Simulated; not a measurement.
# Sn2PrNi2, r2SCAN: a self-consistent calculation at fixed positions

Program: an electronic-structure code (development build), plane waves with its own PAW datasets. The cell is strained, with displaced atoms. It was generated, and needn't be a real material.

## Input

Lengths are in Å, energies in eV and positions fractional. Keys for the starting density, mixing and convergence are left out.

```yaml
crystal:
  lattice:
    - [0.0363, 4.554638, -0.071102]
    - [4.359365, 0.0363, -0.002421]
    - [2.200601, 2.376781, -4.974046]
  atoms:
    - { symbol: Sn, position: [0.329748, 0.389497, 0.212997] }
    - { symbol: Sn, position: [0.640396, 0.651608, 0.768403] }
    - { symbol: Pr, position: [0.056087, 0.985291, 0.035077] }
    - { symbol: Ni, position: [0.700819, 0.278359, 0.503685] }
    - { symbol: Ni, position: [0.212355, 0.751533, 0.484368] }
kpoints:
  mp_grid: { grid: [5, 5, 4], shift: [0.5, 0.0, 0.5] }
magnetization:
  spin_polarized: false
scf:
  occupations: { method: fermi_dirac, width: 0.0212 }
  lower_state_search: standard
hamiltonian:
  pseudopotentials: { kind: paw }
  xc: r2scan
basis:
  ecutwfc: 500
```

## Result

- Free energy: -30713.9625 eV per cell, -6142.7925 eV per atom (its zero depends on the PAW datasets)
- Energy extrapolated to zero smearing: -30713.9524 eV per cell
- Valence electrons: 77
- k-points at the start of the run: 50
- Spin: not polarised

Electrons near each atom are the smooth valence density's integral over a sphere (radii in Å: Sn 1.40, Pr 1.40, Ni 1.38). The spheres may overlap, only waves up to 11 Å⁻¹ are summed, and the values aren't ionic charges.

| Atom | Electrons |
|---|---|
| Sn 1 | 12.90 |
| Sn 2 | 12.84 |
| Pr 3 | 10.47 |
| Ni 4 | 17.60 |
| Ni 5 | 17.69 |

Long-wave Fourier components of the smooth valence density, as its integral over the cell times exp(-iG·r), in electrons:

| h k l | d, Å | Re | Im |
|---|---|---|---|
| 0 0 1 | 4.935 | -19.4 | -3.01 |
| 1 0 1 | 4.185 | -12.6 | -7.58 |
| 1 0 0 | 4.084 | -5.03 | -4.18 |
| 0 1 1 | 3.989 | -4.75 | -0.04 |
| 0 1 0 | 3.986 | -8.40 | 2.73 |
| 1 1 1 | 3.174 | -6.22 | -8.48 |
| 1 -1 0 | 3.123 | -4.31 | -8.84 |
| 1 0 2 | 2.708 | 8.88 | -1.89 |
| 1 1 2 | 2.698 | 36.3 | 4.07 |
| 1 -1 1 | 2.665 | 31.6 | 8.57 |
| 1 1 0 | 2.642 | 26.2 | 3.49 |
| 0 1 2 | 2.627 | 4.51 | -1.50 |
| 1 0 -1 | 2.627 | 17.1 | 0.34 |
| 0 1 -1 | 2.625 | 13.3 | -0.30 |

This state isn't known to be the ground state.
